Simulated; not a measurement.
# Ca2Sb4S8, a composed functional: a self-consistent calculation at fixed positions

Program: an electronic-structure code (development build), plane waves with its own PAW datasets. The cell is a known structure type with other elements put in, at an estimated volume. It was generated, and needn't be a real material.

## Input

Lengths are in Å, energies in eV and positions fractional. Keys for the starting density, mixing and convergence are left out.

```yaml
crystal:
  lattice:
    - [0.0, 5.440324, 5.440324]
    - [5.440324, 0.0, 5.440324]
    - [5.440324, 5.440324, 0.0]
  atoms:
    - { symbol: Ca, position: [0.0, 0.0, 0.0] }
    - { symbol: Ca, position: [0.25, 0.25, 0.25] }
    - { symbol: Sb, position: [0.625, 0.625, 0.625] }
    - { symbol: Sb, position: [0.125, 0.625, 0.625] }
    - { symbol: Sb, position: [0.625, 0.625, 0.125] }
    - { symbol: Sb, position: [0.625, 0.125, 0.625] }
    - { symbol: S, position: [0.393, 0.393, 0.393] }
    - { symbol: S, position: [0.429, 0.857, 0.857] }
    - { symbol: S, position: [0.393, 0.393, 0.821] }
    - { symbol: S, position: [0.857, 0.429, 0.857] }
    - { symbol: S, position: [0.821, 0.393, 0.393] }
    - { symbol: S, position: [0.857, 0.857, 0.857] }
    - { symbol: S, position: [0.393, 0.821, 0.393] }
    - { symbol: S, position: [0.857, 0.857, 0.429] }
kpoints:
  mp_grid: { grid: [3, 3, 3], shift: [0.0, 0.0, 0.0] }
magnetization:
  spin_polarized: false
scf:
  occupations: { method: fermi_dirac }
  lower_state_search: "off"
hamiltonian:
  pseudopotentials: { kind: paw }
  xc: { exchange: r2scan, correlation: pbe }
basis:
  ecutwfc: 500
```

## Result

- Free energy: -36892.9637 eV per cell, -2635.2117 eV per atom (its zero depends on the PAW datasets)
- Energy extrapolated to zero smearing: -36892.9611 eV per cell
- Valence electrons: 128
- k-points at the start of the run: 4
- Spin: not polarised

Electrons near each atom are the smooth valence density's integral over a sphere (radii in Å: Ca 1.40, Sb 1.40, S 1.32). The spheres may overlap, only waves up to 11 Å⁻¹ are summed, and the values aren't ionic charges.

| Atom | Electrons |
|---|---|
| Ca 1 | 8.45 |
| Ca 2 | 8.45 |
| Sb 3 | 13.14 |
| Sb 4 | 13.14 |
| Sb 5 | 13.14 |
| Sb 6 | 13.14 |
| S 7 | 5.57 |
| S 8 | 5.57 |
| S 9 | 5.57 |
| S 10 | 5.57 |
| S 11 | 5.57 |
| S 12 | 5.57 |
| S 13 | 5.57 |
| S 14 | 5.57 |

Long-wave Fourier components of the smooth valence density, as its integral over the cell times exp(-iG·r), in electrons:

| h k l | d, Å | Re | Im |
|---|---|---|---|
| 0 0 1 | 6.282 | -14.6 | 14.6 |
| 0 1 0 | 6.282 | -14.6 | 14.6 |
| 1 0 0 | 6.282 | -14.6 | 14.6 |
| 1 1 1 | 6.282 | -14.6 | -14.6 |
| 1 2 1 | 3.847 | 14.8 | 0.00 |
| 2 1 1 | 3.847 | 14.8 | 0.00 |
| 0 1 -1 | 3.847 | 14.8 | 0.00 |
| 1 0 -1 | 3.847 | 14.8 | 0.00 |
| 1 1 2 | 3.847 | 14.8 | 0.00 |
| 1 -1 0 | 3.847 | 14.8 | 0.00 |
| 0 1 2 | 3.281 | 18.3 | 18.3 |
| 0 2 1 | 3.281 | 18.3 | 18.3 |
| 1 0 2 | 3.281 | 18.3 | 18.3 |
| 1 1 -1 | 3.281 | 18.3 | -18.3 |

This state isn't known to be the ground state.
